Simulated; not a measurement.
# As4Pa2, PBE: a self-consistent calculation at fixed positions

Program: an electronic-structure code (development build), plane waves with its own PAW datasets. The cell is strained, with displaced atoms. It was generated, and needn't be a real material.

## Input

Lengths are in Å, energies in eV and positions fractional. Keys for the starting density, mixing and convergence are left out.

```yaml
crystal:
  lattice:
    - [4.01233, 0.004815, 0.029223]
    - [0.004815, 4.023936, -0.009637]
    - [0.059853, -0.019737, 8.184204]
  atoms:
    - { symbol: As, position: [0.017131, 0.54315, 0.336129] }
    - { symbol: As, position: [0.510789, 0.007969, 0.663972] }
    - { symbol: As, position: [0.986306, 0.933064, 0.004489] }
    - { symbol: As, position: [0.48323, 0.441763, 0.985777] }
    - { symbol: Pa, position: [0.985553, 0.484071, 0.717274] }
    - { symbol: Pa, position: [0.502656, 0.022676, 0.270626] }
kpoints:
  mp_grid: { grid: [5, 5, 3], shift: [0.0, 0.5, 0.5] }
magnetization:
  spin_polarized: false
scf:
  occupations: { method: fermi_dirac }
  lower_state_search: "off"
hamiltonian:
  pseudopotentials: { kind: paw }
  xc: pbe
basis:
  ecutwfc: 420
```

## Result

- Free energy: -46725.2577 eV per cell, -7787.5429 eV per atom (its zero depends on the PAW datasets)
- Energy extrapolated to zero smearing: -46725.1726 eV per cell
- Valence electrons: 86
- k-points at the start of the run: 38
- Spin: not polarised

Electrons near each atom are the smooth valence density's integral over a sphere (radii in Å: As 1.40, Pa 1.40). The spheres may overlap, only waves up to 11 Å⁻¹ are summed, and the values aren't ionic charges.

| Atom | Electrons |
|---|---|
| As 1 | 14.27 |
| As 2 | 14.28 |
| As 3 | 14.08 |
| As 4 | 14.09 |
| Pa 5 | 9.73 |
| Pa 6 | 9.71 |

Long-wave Fourier components of the smooth valence density, as its integral over the cell times exp(-iG·r), in electrons:

| h k l | d, Å | Re | Im |
|---|---|---|---|
| 0 0 1 | 8.184 | 9.86 | 0.72 |
| 0 0 2 | 4.092 | -1.40 | 0.40 |
| 0 1 0 | 4.024 | 0.13 | 1.44 |
| 1 0 0 | 4.012 | -0.04 | 0.09 |
| 1 0 1 | 3.623 | -2.43 | -8.38 |
| 0 1 -1 | 3.618 | -3.22 | -6.00 |
| 0 1 1 | 3.604 | 3.36 | 5.11 |
| 1 0 -1 | 3.582 | 1.64 | 8.25 |
| 1 0 2 | 2.886 | 2.33 | 11.9 |
| 0 1 -2 | 2.876 | 1.58 | 17.0 |
| 0 1 2 | 2.862 | -2.44 | -15.9 |
| 1 1 0 | 2.845 | -9.77 | 13.7 |
| 1 0 -2 | 2.844 | -1.50 | -12.6 |
| 1 -1 0 | 2.838 | -9.04 | -7.58 |

This state isn't known to be the ground state.
